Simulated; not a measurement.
# Ge2Lu2Au2, PBE: a self-consistent calculation at fixed positions

Program: an electronic-structure code (development build), plane waves with its own PAW datasets. The cell is disordered. It was generated, and needn't be a real material.

## Input

Lengths are in Å, energies in eV and positions fractional. Keys for the starting density, mixing and convergence are left out.

```yaml
crystal:
  lattice:
    - [5.287742, -0.050852, 0.55851]
    - [0.618228, 5.629408, 0.179871]
    - [-0.117776, 0.278855, 3.995692]
  atoms:
    - { symbol: Ge, position: [0.331301, 0.803986, 0.104519] }
    - { symbol: Ge, position: [0.907696, 0.256964, 0.937482] }
    - { symbol: Lu, position: [0.695525, 0.974114, 0.443212] }
    - { symbol: Lu, position: [0.328067, 0.473442, 0.657767] }
    - { symbol: Au, position: [0.83961, 0.487094, 0.407925] }
    - { symbol: Au, position: [0.184011, 0.014151, 0.588141] }
kpoints:
  mp_grid: { grid: [4, 3, 5], shift: [0.0, 0.5, 0.0] }
magnetization:
  spin_polarized: false
scf:
  occupations: { method: fermi_dirac }
  lower_state_search: "off"
hamiltonian:
  pseudopotentials: { kind: paw }
  xc: pbe
basis:
  ecutwfc: 420
```

## Result

- Free energy: -64353.9779 eV per cell, -10725.6630 eV per atom (its zero depends on the PAW datasets)
- Energy extrapolated to zero smearing: -64353.9371 eV per cell
- Valence electrons: 116
- k-points at the start of the run: 31
- Spin: not polarised

Electrons near each atom are the smooth valence density's integral over a sphere (radii in Å: Ge 1.40, Lu 1.40, Au 1.40). The spheres may overlap, only waves up to 11 Å⁻¹ are summed, and the values aren't ionic charges.

| Atom | Electrons |
|---|---|
| Ge 1 | 13.33 |
| Ge 2 | 13.52 |
| Lu 3 | 23.07 |
| Lu 4 | 23.02 |
| Au 5 | 18.12 |
| Au 6 | 18.31 |

Long-wave Fourier components of the smooth valence density, as the integral over the cell of the density times exp(-iG·r), in electrons:

| h k l | d, Å | Re | Im |
|---|---|---|---|
| 0 1 0 | 5.613 | 3.54 | -3.51 |
| 1 0 0 | 5.278 | 1.82 | -3.74 |
| 1 1 0 | 4.043 | 7.72 | -8.22 |
| 0 0 1 | 3.979 | -34.2 | 6.75 |
| 1 -1 0 | 3.674 | -10.3 | 21.7 |
| 0 1 1 | 3.395 | 8.66 | -11.1 |
| 1 0 1 | 3.283 | 27.9 | -7.85 |
| 0 1 -1 | 3.116 | -17.6 | 8.74 |
| 1 0 -1 | 3.082 | -18.2 | -8.32 |
| 1 1 1 | 3.016 | 6.36 | -7.97 |
| 0 2 0 | 2.807 | 36.3 | 16.9 |
| 1 -1 -1 | 2.718 | -7.10 | -17.6 |
| 1 1 -1 | 2.685 | 23.5 | -27.2 |
| 1 -1 1 | 2.681 | -20.4 | 19.9 |

This state isn't known to be the ground state.
